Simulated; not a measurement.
# Eu2Lu2Cu2Te6, PBE: a self-consistent calculation at fixed positions

Program: an electronic-structure code (development build), plane waves with its own PAW datasets. The cell is disordered. It was generated, and needn't be a real material.

## Input

Lengths are in Å, energies in eV and positions fractional. Keys for the starting density, mixing and convergence are left out.

```yaml
crystal:
  lattice:
    - [7.923718, -0.57662, 0.518089]
    - [-0.008813, 7.114138, 0.219101]
    - [-0.287936, -0.860007, 6.356128]
  atoms:
    - { symbol: Eu, position: [0.894518, 0.989345, 0.870837] }
    - { symbol: Eu, position: [0.923775, 0.500967, 0.68055] }
    - { symbol: Lu, position: [0.706956, 0.34382, 0.180294] }
    - { symbol: Lu, position: [0.551113, 0.188, 0.646194] }
    - { symbol: Cu, position: [0.947756, 0.104134, 0.40832] }
    - { symbol: Cu, position: [0.509306, 0.947902, 0.120913] }
    - { symbol: Te, position: [0.408614, 0.544672, 0.998341] }
    - { symbol: Te, position: [0.777641, 0.768114, 0.272087] }
    - { symbol: Te, position: [0.227259, 0.236251, 0.18058] }
    - { symbol: Te, position: [0.275739, 0.886738, 0.797531] }
    - { symbol: Te, position: [0.111505, 0.627136, 0.250287] }
    - { symbol: Te, position: [0.490783, 0.624498, 0.574152] }
kpoints:
  mp_grid: { grid: [3, 3, 3], shift: [0.0, 0.0, 0.5] }
magnetization:
  spin_polarized: false
scf:
  occupations: { method: fermi_dirac }
  lower_state_search: "off"
hamiltonian:
  pseudopotentials: { kind: paw }
  xc: pbe
basis:
  ecutwfc: 420
```

## Result

- Free energy: -102115.1185 eV per cell, -8509.5932 eV per atom (its zero depends on the PAW datasets)
- Energy extrapolated to zero smearing: -102114.1421 eV per cell
- Valence electrons: 218
- k-points at the start of the run: 14
- Spin: not polarised

Electrons near each atom are the smooth valence density's integral over a sphere (radii in Å: Eu 1.40, Lu 1.40, Cu 1.40, Te 1.40). The spheres may overlap, only waves up to 11 Å⁻¹ are summed, and the values aren't ionic charges.

| Atom | Electrons |
|---|---|
| Eu 1 | 14.73 |
| Eu 2 | 14.70 |
| Lu 3 | 22.76 |
| Lu 4 | 22.67 |
| Cu 5 | 18.28 |
| Cu 6 | 18.23 |
| Te 7 | 14.15 |
| Te 8 | 14.12 |
| Te 9 | 14.02 |
| Te 10 | 14.14 |
| Te 11 | 14.11 |
| Te 12 | 14.09 |

Long-wave Fourier components of the smooth valence density, as its integral over the cell times exp(-iG·r), in electrons:

| h k l | d, Å | Re | Im |
|---|---|---|---|
| 1 0 0 | 7.939 | -17.0 | 20.5 |
| 0 1 0 | 7.062 | 7.15 | -10.8 |
| 0 0 1 | 6.385 | 7.25 | -21.5 |
| 1 -1 0 | 5.467 | -15.0 | -0.62 |
| 1 1 0 | 5.105 | 19.8 | 5.02 |
| 1 0 1 | 5.030 | -2.80 | -24.7 |
| 0 1 -1 | 4.995 | 9.06 | 0.66 |
| 1 0 -1 | 4.922 | -24.1 | -2.13 |
| 0 1 1 | 4.514 | -0.71 | 15.7 |
| 1 -1 1 | 4.360 | 9.07 | -9.31 |
| 1 1 -1 | 4.107 | -0.60 | -13.1 |
| 1 -1 -1 | 3.973 | -15.5 | 12.7 |
| 2 0 0 | 3.970 | 22.5 | 11.9 |
| 1 1 1 | 3.877 | -5.81 | 13.1 |

This state isn't known to be the ground state.
